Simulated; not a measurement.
# BrSe, HSE06 with spin-orbit coupling: a self-consistent calculation at fixed positions

Program: an electronic-structure code (development build), plane waves with its own PAW datasets. The cell is a known structure type with other elements put in, at an estimated volume. It was generated, and needn't be a real material.

## Input

Lengths are in Å, energies in eV and positions fractional. Keys for the starting density, mixing and convergence are left out.

```yaml
crystal:
  lattice:
    - [0.0, 3.090785, 3.090785]
    - [3.090785, 0.0, 3.090785]
    - [3.090785, 3.090785, 0.0]
  atoms:
    - { symbol: Br, position: [0.0, 0.0, 0.0] }
    - { symbol: Se, position: [0.5, 0.5, 0.5] }
kpoints:
  mp_grid: { grid: [3, 3, 3], shift: [0, 0, 0] }
magnetization:
  noncollinear: true
  spin_orbit: true
scf:
  occupations: { method: fermi_dirac }
hamiltonian:
  pseudopotentials: { kind: paw_fr }
  xc: hse06
basis:
  ecutwfc: 420
```

## Result

The hybrid ran on the mesh above. Its free energy and density were then corrected to a 5×5×5 mesh, by adding the change that a PBE run showed between the two meshes.

- Free energy: -8252.1310 eV per cell, -4126.0655 eV per atom (its zero depends on the PAW datasets)
- Valence electrons: 23
- k-points at the start of the run: 4
- Spin: spinor wavefunctions, with every site's spin moment under 0.01 μB

Electrons near each atom are the smooth valence density's integral over a sphere (radii in Å: Br 1.40, Se 1.40). The spheres may overlap, only waves up to 11 Å⁻¹ are summed, and the values aren't ionic charges.

| Atom | Electrons |
|---|---|
| Br 1 | 5.81 |
| Se 2 | 14.52 |

Long-wave Fourier components of the smooth valence density, as its integral over the cell times exp(-iG·r), in electrons:

| h k l | d, Å | Re | Im |
|---|---|---|---|
| 0 1 0 | 3.569 | -8.25 | 0.00 |
| 1 0 0 | 3.569 | -8.25 | 0.00 |
| 0 0 1 | 3.569 | -8.25 | 0.00 |
| 1 1 1 | 3.569 | -8.25 | 0.00 |
| 0 1 1 | 3.091 | 13.8 | 0.00 |
| 1 0 1 | 3.091 | 13.8 | 0.00 |
| 1 1 0 | 3.091 | 13.8 | 0.00 |
| 0 1 -1 | 2.186 | 9.56 | 0.00 |
| 1 0 -1 | 2.186 | 9.56 | 0.00 |
| 1 1 2 | 2.186 | 9.56 | 0.00 |
| 1 2 1 | 2.186 | 9.56 | 0.00 |
| 1 -1 0 | 2.186 | 9.56 | 0.00 |
| 2 1 1 | 2.186 | 9.56 | 0.00 |
| 0 1 2 | 1.864 | -6.78 | 0.00 |

This state isn't known to be the ground state.
